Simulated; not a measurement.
# La2Mg4, a composed functional: a self-consistent calculation at fixed positions

Program: an electronic-structure code (development build), plane waves with its own PAW datasets. The cell is a known structure type with other elements put in, then strained and with its atoms displaced. It was generated, and needn't be a real material.

## Input

Lengths are in Å, energies in eV and positions fractional. Keys for the starting density, mixing and convergence are left out.

```yaml
crystal:
  lattice:
    - [0.11213, 4.349108, 4.279207]
    - [4.417089, 0.088531, 4.302805]
    - [4.280352, 4.235969, 0.225269]
  atoms:
    - { symbol: La, position: [0.027102, 0.018897, 0.960471] }
    - { symbol: La, position: [0.362901, 0.217776, 0.212657] }
    - { symbol: Mg, position: [0.580978, 0.617965, 0.642998] }
    - { symbol: Mg, position: [0.143924, 0.524385, 0.706939] }
    - { symbol: Mg, position: [0.576534, 0.621882, 0.198362] }
    - { symbol: Mg, position: [0.639918, 0.098994, 0.647965] }
kpoints:
  mp_grid: { grid: [4, 4, 4], shift: [0.5, 0.5, 0.5] }
magnetization:
  spin_polarized: false
scf:
  occupations: { method: gaussian, width: 0.0117 }
  lower_state_search: "off"
hamiltonian:
  pseudopotentials: { kind: paw }
  xc:
    exchange: { pbe: { weight: 1.0, kappa: 0.975, mu: 0.1827 } }
    correlation: { pbe: { weight: 1.0, beta: 0.0404 } }
basis:
  ecutwfc: 420
```

## Result

- Free energy: -20146.0609 eV per cell, -3357.6768 eV per atom (its zero depends on the PAW datasets)
- Energy extrapolated to zero smearing: -20146.0605 eV per cell
- Valence electrons: 62
- k-points at the start of the run: 32
- Spin: not polarised

Electrons near each atom are the smooth valence density's integral over a sphere (radii in Å: La 1.40, Mg 1.40). The spheres may overlap, only waves up to 11 Å⁻¹ are summed, and the values aren't ionic charges.

| Atom | Electrons |
|---|---|
| La 1 | 8.31 |
| La 2 | 8.36 |
| Mg 3 | 9.10 |
| Mg 4 | 9.08 |
| Mg 5 | 9.05 |
| Mg 6 | 9.04 |

Long-wave Fourier components of the smooth valence density, as its integral over the cell times exp(-iG·r), in electrons:

| h k l | d, Å | Re | Im |
|---|---|---|---|
| 1 1 1 | 5.059 | -5.37 | -2.81 |
| 0 1 0 | 4.917 | -5.29 | -0.01 |
| 1 0 0 | 4.883 | -12.9 | 1.27 |
| 0 0 1 | 4.710 | -1.41 | 8.44 |
| 0 1 1 | 4.287 | 4.32 | -2.66 |
| 1 0 1 | 4.245 | 6.24 | 2.09 |
| 1 1 0 | 4.169 | 1.10 | 1.04 |
| 1 2 1 | 3.081 | 6.91 | 0.05 |
| 2 1 1 | 3.049 | 6.85 | -6.68 |
| 1 -1 0 | 3.028 | 8.08 | 6.94 |
| 1 1 2 | 3.004 | 7.94 | -1.05 |
| 0 1 -1 | 2.905 | 4.07 | 0.66 |
| 1 0 -1 | 2.905 | 7.52 | -8.99 |
| 1 2 2 | 2.626 | 9.49 | -14.1 |

This state isn't known to be the ground state.
